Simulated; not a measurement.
# Ir2Sb2, PBEsol +U: a self-consistent calculation at fixed positions

Program: an electronic-structure code (development build), plane waves with its own PAW datasets. The cell is a known structure type with other elements put in, at an estimated volume. It was generated, and needn't be a real material.

## Input

Lengths are in Å, energies in eV and positions fractional. Keys for the starting density, mixing and convergence are left out.

```yaml
crystal:
  lattice:
    - [5.68175081, 2.84087541, 2.84087541]
    - [2.84087541, 5.68175081, 2.84087541]
    - [2.84087541, 2.84087541, 5.68175081]
  atoms:
    - { symbol: Ir, position: [0.0, 0.0, 0.0], spin: 4.0 }
    - { symbol: Ir, position: [0.5, 0.5, 0.5], spin: 4.0 }
    - { symbol: Sb, position: [0.25, 0.25, 0.25] }
    - { symbol: Sb, position: [0.75, 0.75, 0.75] }
kpoints:
  mp_grid: { grid: [5, 5, 5], shift: [0.5, 0.5, 0.5] }
magnetization:
  spin_polarized: true
scf:
  occupations: { method: fermi_dirac }
hamiltonian:
  pseudopotentials: { kind: paw }
  xc: pbesol
  hubbard:
    projectors: all-electron-ortho-atomic
    sites: [{ species: Ir, l: d, u_eff: 2.09 }]
basis:
  ecutwfc: 420
```

## Result

- Free energy: -36409.6201 eV per cell, -9102.4050 eV per atom (its zero depends on the PAW datasets)
- Energy extrapolated to zero smearing: -36409.5720 eV per cell
- Valence electrons: 64
- k-points at the start of the run: 19
- Spin: collinear, with every site's spin moment under 0.01 μB

Electrons near each atom are the smooth valence density's integral over a sphere (radii in Å: Ir 1.40, Sb 1.40). The spheres may overlap, only waves up to 11 Å⁻¹ are summed, and the values aren't ionic charges.

| Atom | Electrons |
|---|---|
| Ir 1 | 15.86 |
| Ir 2 | 15.86 |
| Sb 3 | 12.99 |
| Sb 4 | 12.99 |

Long-wave Fourier components of the smooth valence density, as the integral over the cell of the density times exp(-iG·r), in electrons:

| h k l | d, Å | Re | Im |
|---|---|---|---|
| 2 2 2 | 3.280 | 2.82 | 0.00 |
| 0 1 1 | 3.280 | 2.82 | 0.00 |
| 1 1 0 | 3.280 | 2.82 | 0.00 |
| 1 0 1 | 3.280 | 2.82 | 0.00 |
| 1 1 2 | 2.841 | 35.6 | 0.00 |
| 1 2 1 | 2.841 | 35.6 | 0.00 |
| 2 1 1 | 2.841 | 35.6 | 0.00 |
| 2 3 3 | 2.009 | 23.3 | 0.00 |
| 3 2 3 | 2.009 | 23.3 | 0.00 |
| 3 3 2 | 2.009 | 23.3 | 0.00 |
| 1 0 -1 | 2.009 | 23.3 | 0.00 |
| 0 1 -1 | 2.009 | 23.3 | 0.00 |
| 1 -1 0 | 2.009 | 23.3 | 0.00 |
| 3 4 3 | 1.713 | -1.39 | 0.00 |

This state isn't known to be the ground state.
